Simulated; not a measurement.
# Pd3Tm, PBEsol: a self-consistent calculation at fixed positions

Program: an electronic-structure code (development build), plane waves with its own PAW datasets. The cell matches entry 1523655 of the Crystallography Open Database, at 1.001 times its volume per atom.

## Input

Lengths are in Å, energies in eV and positions fractional. Keys for the starting density, mixing and convergence are left out.

```yaml
crystal:
  lattice:
    - [4.04869355, 0.0, 0.0]
    - [0.0, 4.04869355, 0.0]
    - [0.0, 0.0, 4.04869355]
  symmetry: { detect: false, time_reversal: true }
  atoms:
    - { symbol: Pd, position: [0.0, 0.5, 0.5], spin: 1.0 }
    - { symbol: Pd, position: [0.5, 0.0, 0.5], spin: 1.0 }
    - { symbol: Pd, position: [0.5, 0.5, 0.0], spin: 1.0 }
    - { symbol: Tm, position: [0.0, 0.0, 0.0], spin: 2.0 }
kpoints:
  mp_grid: { grid: [5, 5, 5], shift: [0.0, 0.0, 0.0] }
magnetization:
  spin_polarized: true
scf:
  occupations: { method: fermi_dirac, width: 0.0185 }
  lower_state_search: "off"
hamiltonian:
  pseudopotentials: { kind: paw }
  xc: pbesol
basis:
  ecutwfc: 420
```

## Result

- Free energy: -33518.2006 eV per cell, -8379.5502 eV per atom (its zero depends on the PAW datasets)
- Energy extrapolated to zero smearing: -33518.1914 eV per cell
- Valence electrons: 77
- k-points at the start of the run: 63
- Spin: collinear
- Total spin moment of the cell: about 1.9 μB

Electrons near each atom are the smooth valence density's integral over a sphere (radii in Å: Pd 1.40, Tm 1.40). The spheres may overlap, only waves up to 11 Å⁻¹ are summed, and the values aren't ionic charges. The spin moments are the program's own, from other spheres that don't overlap.

| Atom | Electrons | Spin moment, μB |
|---|---|---|
| Pd 1 | 17.32 | 0.07 |
| Pd 2 | 17.32 | 0.07 |
| Pd 3 | 17.32 | 0.07 |
| Tm 4 | 21.08 | 1.63 |

Long-wave Fourier components of the smooth valence density, as its integral over the cell times exp(-iG·r), in electrons:

| h k l | d, Å | Re | Im |
|---|---|---|---|
| 0 0 1 | 4.049 | 4.11 | 0.00 |
| 0 1 0 | 4.049 | 4.11 | 0.00 |
| 1 0 0 | 4.049 | 4.11 | 0.00 |
| 0 1 1 | 2.863 | 4.06 | 0.00 |
| 0 1 -1 | 2.863 | 4.06 | 0.00 |
| 1 0 1 | 2.863 | 4.06 | 0.00 |
| 1 0 -1 | 2.863 | 4.06 | 0.00 |
| 1 1 0 | 2.863 | 4.06 | 0.00 |
| 1 -1 0 | 2.863 | 4.06 | 0.00 |
| 1 1 1 | 2.337 | 40.5 | 0.00 |
| 1 1 -1 | 2.337 | 40.5 | 0.00 |
| 1 -1 1 | 2.337 | 40.5 | 0.00 |
| 1 -1 -1 | 2.337 | 40.5 | 0.00 |
| 0 0 2 | 2.024 | 34.2 | 0.00 |

This state isn't known to be the ground state. An open f shell has many self-consistent states, and a run often ends in a higher one.
